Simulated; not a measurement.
# Os2C2O6Ga4Y2, PBE: a self-consistent calculation at fixed positions

Program: an electronic-structure code (development build), plane waves with its own PAW datasets. The cell is a stack of two films. It was generated, and needn't be a real material.

## Input

Lengths are in Å, energies in eV and positions fractional. Keys for the starting density, mixing and convergence are left out.

```yaml
crystal:
  lattice:
    - [4.47674, -0.007913, -0.03134]
    - [-2.231516, -3.947938, 0.01983]
    - [-0.095338, -0.014615, 13.568094]
  atoms:
    - { symbol: Os, position: [0.198967, 0.642792, 0.156146] }
    - { symbol: Os, position: [0.854048, 0.976073, 0.36303] }
    - { symbol: C, position: [0.865662, 0.970549, 0.05396] }
    - { symbol: C, position: [0.533138, 0.310569, 0.260119] }
    - { symbol: O, position: [0.593965, 0.699322, 0.054088] }
    - { symbol: O, position: [0.865396, 0.251323, 0.054454] }
    - { symbol: O, position: [0.150238, 0.981945, 0.051391] }
    - { symbol: O, position: [0.805678, 0.587081, 0.257452] }
    - { symbol: O, position: [0.549412, 0.054267, 0.254892] }
    - { symbol: O, position: [0.260524, 0.317219, 0.256231] }
    - { symbol: Ga, position: [0.239613, 0.362659, 0.489537] }
    - { symbol: Ga, position: [0.241222, 0.373269, 0.75055] }
    - { symbol: Ga, position: [0.892654, 0.690057, 0.484154] }
    - { symbol: Ga, position: [0.906283, 0.692969, 0.757251] }
    - { symbol: "Y", position: [0.568551, 0.028666, 0.618614] }
    - { symbol: "Y", position: [0.574226, 0.038507, 0.888244] }
kpoints:
  mp_grid: { grid: [5, 5, 2], shift: [0.5, 0.0, 0.0] }
magnetization:
  spin_polarized: false
scf:
  occupations: { method: fermi_dirac }
  lower_state_search: "off"
hamiltonian:
  pseudopotentials: { kind: paw }
  xc: pbe
basis:
  ecutwfc: 420
```

## Result

- Free energy: -49496.7350 eV per cell, -3093.5459 eV per atom (its zero depends on the PAW datasets)
- Energy extrapolated to zero smearing: -49496.6075 eV per cell
- Valence electrons: 150
- k-points at the start of the run: 26
- Spin: not polarised

Electrons near each atom are the smooth valence density's integral over a sphere (radii in Å: Os 1.40, C 1.06, O 0.95, Ga 1.40, Y 1.40). The spheres may overlap, only waves up to 11 Å⁻¹ are summed, and the values aren't ionic charges.

| Atom | Electrons |
|---|---|
| Os 1 | 14.73 |
| Os 2 | 14.95 |
| C 3 | 6.43 |
| C 4 | 6.71 |
| O 5 | 6.02 |
| O 6 | 5.99 |
| O 7 | 6.01 |
| O 8 | 6.04 |
| O 9 | 6.12 |
| O 10 | 6.06 |
| Ga 11 | 12.17 |
| Ga 12 | 12.06 |
| Ga 13 | 12.60 |
| Ga 14 | 12.08 |
| Y 15 | 8.92 |
| Y 16 | 8.77 |

Long-wave Fourier components of the smooth valence density, as its integral over the cell times exp(-iG·r), in electrons:

| h k l | d, Å | Re | Im |
|---|---|---|---|
| 0 0 1 | 13.567 | -6.50 | -16.1 |
| 0 0 2 | 6.784 | -9.82 | -5.02 |
| 0 0 3 | 4.522 | -11.1 | -21.2 |
| 0 1 0 | 3.952 | -0.63 | 6.45 |
| 1 0 0 | 3.901 | 14.1 | 1.91 |
| 1 -1 0 | 3.889 | 10.1 | 7.35 |
| 0 1 1 | 3.796 | 7.56 | -0.34 |
| 0 1 -1 | 3.792 | 2.19 | 6.31 |
| 1 0 -1 | 3.760 | -8.87 | -0.34 |
| 1 -1 -1 | 3.752 | -21.0 | 2.74 |
| 1 0 1 | 3.738 | -4.97 | -6.16 |
| 1 -1 1 | 3.725 | -12.5 | 2.72 |
| 0 1 2 | 3.418 | 14.9 | 12.2 |
| 0 1 -2 | 3.412 | 4.14 | -8.22 |

This state isn't known to be the ground state.
